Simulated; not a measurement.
# GeS4SrLi2, PBE: a self-consistent calculation at fixed positions

Program: an electronic-structure code (development build), plane waves with its own PAW datasets. The cell is strained, with displaced atoms. It was generated, and needn't be a real material.

## Input

Lengths are in Å, energies in eV and positions fractional. Keys for the starting density, mixing and convergence are left out.

```yaml
crystal:
  lattice:
    - [-3.202409, 3.265263, 3.925599]
    - [3.164992, -3.215819, 3.852286]
    - [3.227574, 3.240984, -3.883867]
  atoms:
    - { symbol: Ge, position: [0.526276, 0.501471, 0.008199] }
    - { symbol: S, position: [0.145572, 0.591157, 0.044977] }
    - { symbol: S, position: [0.470987, 0.456183, 0.604983] }
    - { symbol: S, position: [0.511756, 0.135728, 0.982851] }
    - { symbol: S, position: [0.838148, 0.856268, 0.399517] }
    - { symbol: Sr, position: [0.008847, 0.002549, 0.979109] }
    - { symbol: Li, position: [0.741038, 0.244899, 0.483507] }
    - { symbol: Li, position: [0.271632, 0.752341, 0.497894] }
kpoints:
  mp_grid: { grid: [4, 4, 4], shift: [0.5, 0.0, 0.0] }
magnetization:
  spin_polarized: false
scf:
  occupations: { method: fermi_dirac, width: 0.0207 }
  lower_state_search: "off"
hamiltonian:
  pseudopotentials: { kind: paw }
  xc: pbe
basis:
  ecutwfc: 420
```

## Result

- Free energy: -11865.9415 eV per cell, -1483.2427 eV per atom (its zero depends on the PAW datasets)
- Energy extrapolated to zero smearing: -11865.9415 eV per cell
- Valence electrons: 54
- k-points at the start of the run: 32
- Spin: not polarised

Electrons near each atom are the smooth valence density's integral over a sphere (radii in Å: Ge 1.40, S 1.32, Sr 1.40, Li 1.40). The spheres may overlap, only waves up to 11 Å⁻¹ are summed, and the values aren't ionic charges.

| Atom | Electrons |
|---|---|
| Ge 1 | 13.52 |
| S 2 | 5.36 |
| S 3 | 5.44 |
| S 4 | 5.53 |
| S 5 | 5.53 |
| Sr 6 | 8.04 |
| Li 7 | 2.87 |
| Li 8 | 3.07 |

Long-wave Fourier components of the smooth valence density, as its integral over the cell times exp(-iG·r), in electrons:

| h k l | d, Å | Re | Im |
|---|---|---|---|
| 1 0 0 | 5.022 | -8.86 | 1.27 |
| 1 0 -1 | 4.962 | -6.39 | -0.22 |
| 0 1 -1 | 4.959 | -8.16 | -1.51 |
| 0 1 0 | 4.915 | -6.99 | 1.42 |
| 0 0 1 | 4.578 | 15.2 | -0.63 |
| 1 -1 0 | 4.542 | 14.9 | -3.32 |
| 1 1 -1 | 3.889 | 6.40 | -2.37 |
| 1 -1 1 | 3.253 | 9.77 | -2.09 |
| 1 -1 -1 | 3.196 | 8.11 | -4.12 |
| 2 0 -1 | 2.977 | 18.1 | -12.5 |
| 1 1 0 | 2.966 | 17.2 | 6.31 |
| 1 1 -2 | 2.961 | 16.3 | 5.97 |
| 0 2 -1 | 2.931 | 16.7 | -9.82 |
| 1 0 1 | 2.730 | -3.48 | -3.18 |

This state isn't known to be the ground state.
